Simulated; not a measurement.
# In2Te4Ag2, a composed functional: a self-consistent calculation at fixed positions

Program: an electronic-structure code (development build), plane waves with its own PAW datasets. The cell is a crystal's, with a point defect. It was generated, and needn't be a real material.

## Input

Lengths are in Å, energies in eV and positions fractional. Keys for the starting density, mixing and convergence are left out.

```yaml
crystal:
  lattice:
    - [-0.098699, 6.451212, 0.025892]
    - [6.639061, -0.098699, 0.097356]
    - [3.178716, 3.151932, -6.258033]
  atoms:
    - { symbol: In, position: [0.540552, 0.511735, 0.964087] }
    - { symbol: Te, position: [0.237674, 0.758239, 0.48401] }
    - { symbol: Ag, position: [0.020093, 0.004593, 0.007716] }
    - { symbol: Ag, position: [0.728785, 0.285137, 0.481275] }
    - { symbol: Te, position: [0.370072, 0.401229, 0.764586] }
    - { symbol: Te, position: [0.645768, 0.084757, 0.242092] }
    - { symbol: Te, position: [0.860725, 0.864736, 0.757066] }
    - { symbol: In, position: [0.155105, 0.609978, 0.240694] }
kpoints:
  mp_grid: { grid: [2, 2, 2], shift: [0, 0, 0] }
magnetization:
  spin_polarized: false
scf:
  occupations: { method: gaussian, width: 0.0582 }
hamiltonian:
  pseudopotentials: { kind: paw }
  xc:
    exchange: pbe
    correlation: pbe
    exx: { coeff: 0.115, omega: 0.136 }
basis:
  ecutwfc: 420
```

## Result

The hybrid ran on the mesh above. Its free energy and density were then corrected to a 3×3×3 mesh, by adding the change that a PBE run showed between the two meshes.

- Free energy: -54309.0557 eV per cell, -6788.6320 eV per atom (its zero depends on the PAW datasets)
- Valence electrons: 128
- k-points at the start of the run: 8
- Spin: not polarised

Electrons near each atom are the smooth valence density's integral over a sphere (radii in Å: In 1.40, Te 1.40, Ag 1.40). The spheres may overlap, only waves up to 11 Å⁻¹ are summed, and the values aren't ionic charges.

| Atom | Electrons |
|---|---|
| In 1 | 11.66 |
| Te 2 | 14.15 |
| Ag 3 | 18.05 |
| Ag 4 | 17.96 |
| Te 5 | 14.22 |
| Te 6 | 14.13 |
| Te 7 | 14.15 |
| In 8 | 11.48 |

Long-wave Fourier components of the smooth valence density, as its integral over the cell times exp(-iG·r), in electrons:

| h k l | d, Å | Re | Im |
|---|---|---|---|
| 0 0 1 | 6.317 | 0.50 | 0.84 |
| 0 1 0 | 5.946 | 4.14 | -0.25 |
| 0 1 1 | 5.804 | 5.64 | -5.17 |
| 1 0 0 | 5.764 | 2.23 | 6.13 |
| 1 0 1 | 5.724 | 8.13 | -4.67 |
| 1 -1 0 | 4.696 | 1.99 | -0.24 |
| 1 1 1 | 4.556 | -4.94 | -3.00 |
| 1 -1 1 | 3.795 | 51.8 | 49.1 |
| 1 -1 -1 | 3.743 | 44.0 | -40.6 |
| 1 1 0 | 3.742 | 47.3 | 35.8 |
| 1 1 2 | 3.650 | 47.0 | -38.5 |
| 0 1 -1 | 3.604 | 10.3 | 9.67 |
| 1 0 -1 | 3.540 | 5.50 | -2.15 |
| 1 0 2 | 3.513 | 5.84 | -4.22 |

This state isn't known to be the ground state.
